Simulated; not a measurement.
# Co2Fe2, r2SCAN: a self-consistent calculation at fixed positions

Program: an electronic-structure code (development build), plane waves with its own PAW datasets. The cell is strained, with displaced atoms. It was generated, and needn't be a real material.

## Input

Lengths are in Å, energies in eV and positions fractional. Keys for the starting density, mixing and convergence are left out.

```yaml
crystal:
  lattice:
    - [2.959515, 0.001204, -2.928104]
    - [-0.009672, 2.917986, -0.010875]
    - [2.910949, -0.020547, 2.879539]
  atoms:
    - { symbol: Co, position: [0.988234, 0.031113, 0.005964] }
    - { symbol: Co, position: [0.493629, 0.032081, 0.511352] }
    - { symbol: Fe, position: [0.99354, 0.492399, 0.482963] }
    - { symbol: Fe, position: [0.488351, 0.491554, 0.999455] }
kpoints:
  mp_grid: { grid: [4, 6, 5], shift: [0.5, 0.5, 0.0] }
magnetization:
  spin_polarized: false
scf:
  occupations: { method: fermi_dirac }
  lower_state_search: "off"
hamiltonian:
  pseudopotentials: { kind: paw }
  xc: r2scan
basis:
  ecutwfc: 500
```

## Result

- Free energy: -19230.1245 eV per cell, -4807.5311 eV per atom (its zero depends on the PAW datasets)
- Energy extrapolated to zero smearing: -19229.8736 eV per cell
- Valence electrons: 66
- k-points at the start of the run: 60
- Spin: not polarised

Electrons near each atom are the smooth valence density's integral over a sphere (radii in Å: Co 1.39, Fe 1.40). The spheres may overlap, only waves up to 11 Å⁻¹ are summed, and the values aren't ionic charges.

| Atom | Electrons |
|---|---|
| Co 1 | 16.73 |
| Co 2 | 16.72 |
| Fe 3 | 15.77 |
| Fe 4 | 15.76 |

Long-wave Fourier components of the smooth valence density, as the integral over the cell of the density times exp(-iG·r), in electrons:

| h k l | d, Å | Re | Im |
|---|---|---|---|
| 1 0 0 | 4.163 | 0.00 | 0.05 |
| 0 0 1 | 4.094 | 0.10 | -0.89 |
| 1 0 1 | 2.935 | 2.48 | -2.48 |
| 0 1 0 | 2.918 | 1.88 | -6.08 |
| 1 0 -1 | 2.904 | 2.25 | 2.74 |
| 1 1 0 | 2.390 | 0.02 | 0.80 |
| 1 -1 0 | 2.389 | -0.08 | 0.56 |
| 0 1 -1 | 2.388 | -0.05 | -1.37 |
| 0 1 1 | 2.365 | 0.01 | 1.37 |
| 2 0 0 | 2.082 | 36.8 | 4.21 |
| 1 -1 1 | 2.076 | 36.5 | 4.99 |
| 1 1 -1 | 2.066 | 36.7 | -0.81 |
| 1 1 1 | 2.062 | 36.1 | -1.03 |
| 1 -1 -1 | 2.050 | 35.6 | 5.11 |

This state isn't known to be the ground state. Spin polarisation was switched off, and a magnetic state may lie much lower.
